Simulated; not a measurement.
# Li4Mn2Si2O8, r2SCAN: a self-consistent calculation at fixed positions

Program: an electronic-structure code (development build), plane waves with its own PAW datasets. The cell is strained, with displaced atoms. It was generated, and needn't be a real material.

## Input

Lengths are in Å, energies in eV and positions fractional. Keys for the starting density, mixing and convergence are left out.

```yaml
crystal:
  lattice:
    - [6.04024, 0.02971, 0.003043]
    - [0.02526, 5.224738, 0.02283]
    - [0.002395, 0.021132, 4.839385]
  atoms:
    - { symbol: Li, position: [0.745296, 0.826261, 0.010729] }
    - { symbol: Li, position: [0.765506, 0.178755, 0.485855] }
    - { symbol: Li, position: [0.26529, 0.830934, 0.98829] }
    - { symbol: Li, position: [0.248599, 0.167372, 0.505583] }
    - { symbol: Mn, position: [0.499754, 0.326119, 0.990088] }
    - { symbol: Mn, position: [0.999358, 0.674691, 0.506155] }
    - { symbol: Si, position: [0.992224, 0.323579, 0.985818] }
    - { symbol: Si, position: [0.502491, 0.670766, 0.464366] }
    - { symbol: O, position: [0.496022, 0.699148, 0.157341] }
    - { symbol: O, position: [0.993868, 0.330316, 0.647427] }
    - { symbol: O, position: [0.507681, 0.377223, 0.584297] }
    - { symbol: O, position: [0.998828, 0.617575, 0.064459] }
    - { symbol: O, position: [0.798692, 0.176417, 0.094793] }
    - { symbol: O, position: [0.7104, 0.808165, 0.595289] }
    - { symbol: O, position: [0.203828, 0.185443, 0.101138] }
    - { symbol: O, position: [0.29577, 0.819684, 0.595336] }
kpoints:
  mp_grid: { grid: [3, 4, 4], shift: [0.5, 0.5, 0.0] }
magnetization:
  spin_polarized: false
scf:
  occupations: { method: fermi_dirac }
  lower_state_search: "off"
hamiltonian:
  pseudopotentials: { kind: paw }
  xc: r2scan
basis:
  ecutwfc: 500
```

## Result

- Free energy: -14465.7964 eV per cell, -904.1123 eV per atom (its zero depends on the PAW datasets)
- Energy extrapolated to zero smearing: -14465.6820 eV per cell
- Valence electrons: 98
- k-points at the start of the run: 24
- Spin: not polarised

Electrons near each atom are the smooth valence density's integral over a sphere (radii in Å: Li 1.40, Mn 1.40, Si 1.40, O 0.95). The spheres may overlap, only waves up to 11 Å⁻¹ are summed, and the values aren't ionic charges.

| Atom | Electrons |
|---|---|
| Li 1 | 4.19 |
| Li 2 | 4.17 |
| Li 3 | 4.22 |
| Li 4 | 3.97 |
| Mn 5 | 14.61 |
| Mn 6 | 14.80 |
| Si 7 | 8.51 |
| Si 8 | 8.37 |
| O 9 | 6.03 |
| O 10 | 5.94 |
| O 11 | 5.89 |
| O 12 | 5.90 |
| O 13 | 6.01 |
| O 14 | 5.94 |
| O 15 | 5.94 |
| O 16 | 5.93 |

Long-wave Fourier components of the smooth valence density, as its integral over the cell times exp(-iG·r), in electrons:

| h k l | d, Å | Re | Im |
|---|---|---|---|
| 1 0 0 | 6.040 | 0.28 | 0.62 |
| 0 1 0 | 5.224 | -13.1 | 0.42 |
| 0 0 1 | 4.839 | -0.01 | 1.13 |
| 1 1 0 | 3.970 | -0.58 | 9.25 |
| 1 -1 0 | 3.932 | -0.86 | -10.5 |
| 1 0 1 | 3.778 | -12.7 | 0.36 |
| 1 0 -1 | 3.775 | -12.6 | -0.97 |
| 0 1 1 | 3.566 | 1.16 | -20.6 |
| 0 1 -1 | 3.535 | -0.19 | -17.1 |
| 1 1 1 | 3.080 | 4.96 | -0.32 |
| 1 -1 -1 | 3.061 | 3.82 | 2.33 |
| 1 1 -1 | 3.059 | 7.85 | 1.51 |
| 1 -1 1 | 3.043 | 9.20 | -0.55 |
| 2 0 0 | 3.020 | 17.8 | 1.41 |

This state isn't known to be the ground state.
